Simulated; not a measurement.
# Se4Ge4, PBE: a self-consistent calculation at fixed positions

Program: an electronic-structure code (development build), plane waves with its own PAW datasets. The cell is strained, with displaced atoms. It was generated, and needn't be a real material.

## Input

Lengths are in Å, energies in eV and positions fractional. Keys for the starting density, mixing and convergence are left out.

```yaml
crystal:
  lattice:
    - [10.90301, 0.030153, 0.086244]
    - [0.010676, 3.922251, -0.035677]
    - [0.034993, -0.040885, 4.388643]
  atoms:
    - { symbol: Se, position: [0.144514, 0.825358, 0.500715] }
    - { symbol: Se, position: [0.349833, 0.249927, 0.979815] }
    - { symbol: Se, position: [0.642343, 0.807078, 0.003946] }
    - { symbol: Se, position: [0.860547, 0.277126, 0.549475] }
    - { symbol: Ge, position: [0.385354, 0.738904, 0.599375] }
    - { symbol: Ge, position: [0.135098, 0.220051, 0.144426] }
    - { symbol: Ge, position: [0.864512, 0.770124, 0.935199] }
    - { symbol: Ge, position: [0.625241, 0.284747, 0.337244] }
kpoints:
  mp_grid: { grid: [2, 5, 4], shift: [0.5, 0.0, 0.0] }
magnetization:
  spin_polarized: false
scf:
  occupations: { method: fermi_dirac }
  lower_state_search: "off"
hamiltonian:
  pseudopotentials: { kind: paw }
  xc: pbe
basis:
  ecutwfc: 420
```

## Result

- Free energy: -39057.0344 eV per cell, -4882.1293 eV per atom (its zero depends on the PAW datasets)
- Energy extrapolated to zero smearing: -39057.0328 eV per cell
- Valence electrons: 120
- k-points at the start of the run: 20
- Spin: not polarised

Electrons near each atom are the smooth valence density's integral over a sphere (radii in Å: Se 1.40, Ge 1.40). The spheres may overlap, only waves up to 11 Å⁻¹ are summed, and the values aren't ionic charges.

| Atom | Electrons |
|---|---|
| Se 1 | 15.10 |
| Se 2 | 15.05 |
| Se 3 | 15.15 |
| Se 4 | 14.97 |
| Ge 5 | 12.58 |
| Ge 6 | 12.90 |
| Ge 7 | 12.72 |
| Ge 8 | 12.74 |

Long-wave Fourier components of the smooth valence density, as its integral over the cell times exp(-iG·r), in electrons:

| h k l | d, Å | Re | Im |
|---|---|---|---|
| 1 0 0 | 10.902 | -1.16 | -0.10 |
| 2 0 0 | 5.451 | -14.8 | -0.30 |
| 0 0 1 | 4.388 | 2.77 | -2.14 |
| 1 0 1 | 4.093 | -9.20 | 5.43 |
| 1 0 -1 | 4.048 | -8.53 | 4.01 |
| 0 1 0 | 3.922 | 8.27 | -1.73 |
| 1 1 0 | 3.697 | 1.35 | -5.88 |
| 1 -1 0 | 3.683 | 6.22 | -2.66 |
| 3 0 0 | 3.634 | -3.42 | 1.27 |
| 2 0 1 | 3.445 | -36.4 | 0.36 |
| 2 0 -1 | 3.392 | 27.4 | 0.05 |
| 2 1 0 | 3.192 | 0.54 | -7.86 |
| 2 -1 0 | 3.175 | -5.10 | -11.8 |
| 0 1 -1 | 2.951 | 24.0 | 0.14 |

This state isn't known to be the ground state.
